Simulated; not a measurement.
# PdS2Ag2, PBE: a self-consistent calculation at fixed positions

Program: an electronic-structure code (development build), plane waves with its own PAW datasets. The cell is a known structure type with other elements put in, at an estimated volume. It was generated, and needn't be a real material.

## Input

Lengths are in Å, energies in eV and positions fractional. Keys for the starting density, mixing and convergence are left out.

```yaml
crystal:
  lattice:
    - [0.0, 3.39126, 0.0]
    - [5.135572, 0.0, 0.0]
    - [2.567786, 1.69563, -5.579327]
  atoms:
    - { symbol: Pd, position: [0.0, 0.0, 0.0] }
    - { symbol: S, position: [0.3627, 0.8627, 0.2746] }
    - { symbol: S, position: [0.6373, 0.1373, 0.7254] }
    - { symbol: Ag, position: [0.35758, 0.35758, 0.28484] }
    - { symbol: Ag, position: [0.64242, 0.64242, 0.71516] }
kpoints:
  mp_grid: { grid: [6, 4, 3], shift: [0.0, 0.5, 0.0] }
magnetization:
  spin_polarized: false
scf:
  occupations: { method: fermi_dirac }
  lower_state_search: "off"
hamiltonian:
  pseudopotentials: { kind: paw }
  xc: pbe
basis:
  ecutwfc: 420
```

## Result

- Free energy: -23958.5239 eV per cell, -4791.7048 eV per atom (its zero depends on the PAW datasets)
- Energy extrapolated to zero smearing: -23958.5206 eV per cell
- Valence electrons: 68
- k-points at the start of the run: 36
- Spin: not polarised

Electrons near each atom are the smooth valence density's integral over a sphere (radii in Å: Pd 1.40, S 1.32, Ag 1.40). The spheres may overlap, only waves up to 11 Å⁻¹ are summed, and the values aren't ionic charges.

| Atom | Electrons |
|---|---|
| Pd 1 | 17.67 |
| S 2 | 5.51 |
| S 3 | 5.51 |
| Ag 4 | 17.91 |
| Ag 5 | 17.91 |

Long-wave Fourier components of the smooth valence density, as its integral over the cell times exp(-iG·r), in electrons:

| h k l | d, Å | Re | Im |
|---|---|---|---|
| 0 0 1 | 5.579 | 6.97 | 0.00 |
| 0 1 0 | 4.665 | 0.57 | 0.00 |
| 0 1 1 | 4.665 | 0.57 | 0.00 |
| 1 0 0 | 3.245 | -8.15 | 0.00 |
| 1 0 1 | 3.245 | -8.15 | 0.00 |
| 0 1 2 | 3.012 | 29.9 | 0.00 |
| 0 1 -1 | 3.012 | 29.9 | 0.00 |
| 1 1 1 | 2.830 | 30.6 | 0.00 |
| 1 -1 0 | 2.830 | 30.6 | 0.00 |
| 0 0 2 | 2.790 | -15.0 | 0.00 |
| 0 2 1 | 2.568 | 36.0 | 0.00 |
| 1 1 0 | 2.524 | 5.77 | 0.00 |
| 1 1 2 | 2.524 | 5.77 | 0.00 |
| 1 -1 1 | 2.524 | 5.77 | 0.00 |

This state isn't known to be the ground state.
